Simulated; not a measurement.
# NdBi, PBE: a self-consistent calculation at fixed positions

Program: an electronic-structure code (development build), plane waves with its own PAW datasets. The cell is a known structure type with other elements put in, at an estimated volume. It was generated, and needn't be a real material.

## Input

Lengths are in Å, energies in eV and positions fractional. Keys for the starting density, mixing and convergence are left out.

```yaml
crystal:
  lattice:
    - [0.0, 3.296341, 3.296341]
    - [3.296341, 0.0, 3.296341]
    - [3.296341, 3.296341, 0.0]
  atoms:
    - { symbol: Nd, position: [0.0, 0.0, 0.0] }
    - { symbol: Bi, position: [0.5, 0.5, 0.5] }
kpoints:
  mp_grid: { grid: [5, 5, 5], shift: [0.0, 0.0, 0.0] }
magnetization:
  spin_polarized: false
scf:
  occupations: { method: fermi_dirac }
  lower_state_search: "off"
hamiltonian:
  pseudopotentials: { kind: paw }
  xc: pbe
basis:
  ecutwfc: 420
```

## Result

- Free energy: -19727.6730 eV per cell, -9863.8365 eV per atom (its zero depends on the PAW datasets)
- Energy extrapolated to zero smearing: -19727.3330 eV per cell
- Valence electrons: 29
- k-points at the start of the run: 10
- Spin: not polarised

Electrons near each atom are the smooth valence density's integral over a sphere (radii in Å: Nd 1.40, Bi 1.40). The spheres may overlap, only waves up to 11 Å⁻¹ are summed, and the values aren't ionic charges.

| Atom | Electrons |
|---|---|
| Nd 1 | 11.45 |
| Bi 2 | 13.00 |

Long-wave Fourier components of the smooth valence density, as its integral over the cell times exp(-iG·r), in electrons:

| h k l | d, Å | Re | Im |
|---|---|---|---|
| 0 0 1 | 3.806 | -1.54 | 0.00 |
| 0 1 0 | 3.806 | -1.54 | 0.00 |
| 1 0 0 | 3.806 | -1.54 | 0.00 |
| 1 1 1 | 3.806 | -1.54 | 0.00 |
| 0 1 1 | 3.296 | 16.0 | 0.00 |
| 1 0 1 | 3.296 | 16.0 | 0.00 |
| 1 1 0 | 3.296 | 16.0 | 0.00 |
| 0 1 -1 | 2.331 | 10.1 | 0.00 |
| 1 0 -1 | 2.331 | 10.1 | 0.00 |
| 1 1 2 | 2.331 | 10.1 | 0.00 |
| 1 2 1 | 2.331 | 10.1 | 0.00 |
| 1 -1 0 | 2.331 | 10.1 | 0.00 |
| 2 1 1 | 2.331 | 10.1 | 0.00 |
| 1 1 -1 | 1.988 | -1.04 | 0.00 |

This state isn't known to be the ground state.
